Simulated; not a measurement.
# Tl2Ga2Se4, a composed functional: a self-consistent calculation at fixed positions

Program: an electronic-structure code (development build), plane waves with its own PAW datasets. The cell is strained, with displaced atoms. It was generated, and needn't be a real material.

## Input

Lengths are in Å, energies in eV and positions fractional. Keys for the starting density, mixing and convergence are left out.

```yaml
crystal:
  lattice:
    - [0.062624, -0.044361, 6.431188]
    - [4.266008, -4.240283, 3.282725]
    - [4.06681, 4.103709, -3.204134]
  atoms:
    - { symbol: Tl, position: [0.215471, 0.997373, 0.999223] }
    - { symbol: Tl, position: [0.755218, 0.972324, 0.993398] }
    - { symbol: Ga, position: [0.780385, 0.486893, 0.500195] }
    - { symbol: Ga, position: [0.255103, 0.471028, 0.491425] }
    - { symbol: Se, position: [0.654234, 0.491927, 0.795324] }
    - { symbol: Se, position: [0.149185, 0.192162, 0.504344] }
    - { symbol: Se, position: [0.344741, 0.47437, 0.208654] }
    - { symbol: Se, position: [0.856925, 0.787839, 0.497696] }
kpoints:
  mp_grid: { grid: [4, 3, 3], shift: [0.0, 0.0, 0.0] }
magnetization:
  spin_polarized: false
scf:
  occupations: { method: fermi_dirac }
  lower_state_search: "off"
hamiltonian:
  pseudopotentials: { kind: paw }
  xc:
    exchange: { pbe: { weight: 1.0, kappa: 0.474, mu: 0.1666 } }
    correlation: lyp
total_charge: -1
basis:
  ecutwfc: 420
```

## Result

- Free energy: -51906.3687 eV per cell, -6488.2961 eV per atom (its zero depends on the PAW datasets)
- Energy extrapolated to zero smearing: -51906.3308 eV per cell
- Valence electrons: 117
- k-points at the start of the run: 19
- Spin: not polarised

Electrons near each atom are the smooth valence density's integral over a sphere (radii in Å: Tl 1.40, Ga 1.40, Se 1.40). The spheres may overlap, only waves up to 11 Å⁻¹ are summed, and the values aren't ionic charges.

| Atom | Electrons |
|---|---|
| Tl 1 | 11.22 |
| Tl 2 | 11.22 |
| Ga 3 | 12.39 |
| Ga 4 | 12.47 |
| Se 5 | 15.09 |
| Se 6 | 15.20 |
| Se 7 | 15.18 |
| Se 8 | 15.10 |

Long-wave Fourier components of the smooth valence density, as its integral over the cell times exp(-iG·r), in electrons:

| h k l | d, Å | Re | Im |
|---|---|---|---|
| 0 1 0 | 5.976 | -21.5 | -3.48 |
| 0 0 1 | 5.784 | -22.4 | -0.02 |
| 1 1 0 | 5.137 | -3.74 | 0.98 |
| 1 1 -1 | 5.115 | 0.20 | -1.34 |
| 1 0 0 | 5.050 | 5.42 | -0.33 |
| 1 0 -1 | 5.044 | 2.30 | 0.85 |
| 0 1 1 | 4.164 | 23.2 | 4.23 |
| 0 1 -1 | 4.148 | 25.2 | 2.28 |
| 1 2 0 | 3.286 | -29.5 | -4.28 |
| 1 2 -1 | 3.276 | 35.2 | 5.84 |
| 1 -1 -1 | 3.221 | -31.6 | 2.74 |
| 1 -1 0 | 3.219 | 37.6 | -3.03 |
| 2 1 -1 | 3.215 | 13.1 | 2.06 |
| 1 1 1 | 3.205 | 38.7 | 2.85 |

This state isn't known to be the ground state.
